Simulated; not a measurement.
# Au2P2O7, RPBE: a self-consistent calculation at fixed positions

Program: an electronic-structure code (development build), plane waves with its own PAW datasets. The cell is a known structure type with other elements put in, then strained and with its atoms displaced. It was generated, and needn't be a real material.

## Input

Lengths are in Å, energies in eV and positions fractional. Keys for the starting density, mixing and convergence are left out.

```yaml
crystal:
  lattice:
    - [3.764944, 4.335657, 0.066244]
    - [3.604849, -4.198365, -0.074827]
    - [1.750624, -0.045324, -4.741649]
  atoms:
    - { symbol: Au, position: [0.312473, 0.672324, 0.515898] }
    - { symbol: Au, position: [0.698443, 0.308565, 0.494618] }
    - { symbol: P, position: [0.171924, 0.22084, 0.085801] }
    - { symbol: P, position: [0.814817, 0.781442, 0.856742] }
    - { symbol: O, position: [0.99414, 0.993091, 0.03479] }
    - { symbol: O, position: [0.432585, 0.413045, 0.737514] }
    - { symbol: O, position: [0.593654, 0.577153, 0.205848] }
    - { symbol: O, position: [0.376129, 0.059217, 0.298168] }
    - { symbol: O, position: [0.916343, 0.622255, 0.701956] }
    - { symbol: O, position: [0.588011, 0.97805, 0.675244] }
    - { symbol: O, position: [0.038344, 0.411234, 0.292398] }
kpoints:
  mp_grid: { grid: [4, 4, 4], shift: [0.0, 0.5, 0.5] }
magnetization:
  spin_polarized: false
scf:
  occupations: { method: gaussian, width: 0.2907 }
  lower_state_search: "off"
hamiltonian:
  pseudopotentials: { kind: paw }
  xc: rpbe
basis:
  ecutwfc: 420
```

## Result

- Free energy: -31814.9776 eV per cell, -2892.2707 eV per atom (its zero depends on the PAW datasets)
- Energy extrapolated to zero smearing: -31814.8762 eV per cell
- Valence electrons: 90
- k-points at the start of the run: 32
- Spin: not polarised

Electrons near each atom are the smooth valence density's integral over a sphere (radii in Å: Au 1.40, P 1.39, O 0.95). The spheres may overlap, only waves up to 11 Å⁻¹ are summed, and the values aren't ionic charges.

| Atom | Electrons |
|---|---|
| Au 1 | 18.03 |
| Au 2 | 18.57 |
| P 3 | 5.82 |
| P 4 | 6.51 |
| O 5 | 5.77 |
| O 6 | 5.70 |
| O 7 | 5.60 |
| O 8 | 5.54 |
| O 9 | 5.95 |
| O 10 | 5.67 |
| O 11 | 5.67 |

Long-wave Fourier components of the smooth valence density, as its integral over the cell times exp(-iG·r), in electrons:

| h k l | d, Å | Re | Im |
|---|---|---|---|
| 1 0 0 | 5.492 | -11.0 | 1.90 |
| 0 1 0 | 5.248 | -13.9 | -1.10 |
| 0 0 1 | 4.738 | -26.7 | 0.36 |
| 1 -1 0 | 4.263 | -11.1 | -1.69 |
| 0 1 1 | 4.154 | 6.75 | 0.20 |
| 1 0 1 | 4.150 | 10.4 | -3.01 |
| 1 1 0 | 3.453 | 14.3 | 0.38 |
| 1 1 1 | 3.413 | -32.2 | -2.29 |
| 1 -1 -1 | 3.222 | 28.3 | -0.89 |
| 1 0 -1 | 3.205 | 18.4 | 2.41 |
| 1 -1 1 | 3.118 | 28.0 | -1.55 |
| 0 1 -1 | 3.104 | 19.2 | 1.84 |
| 2 0 0 | 2.746 | -1.66 | 2.69 |
| 2 0 1 | 2.693 | 9.77 | -3.02 |

This state isn't known to be the ground state.
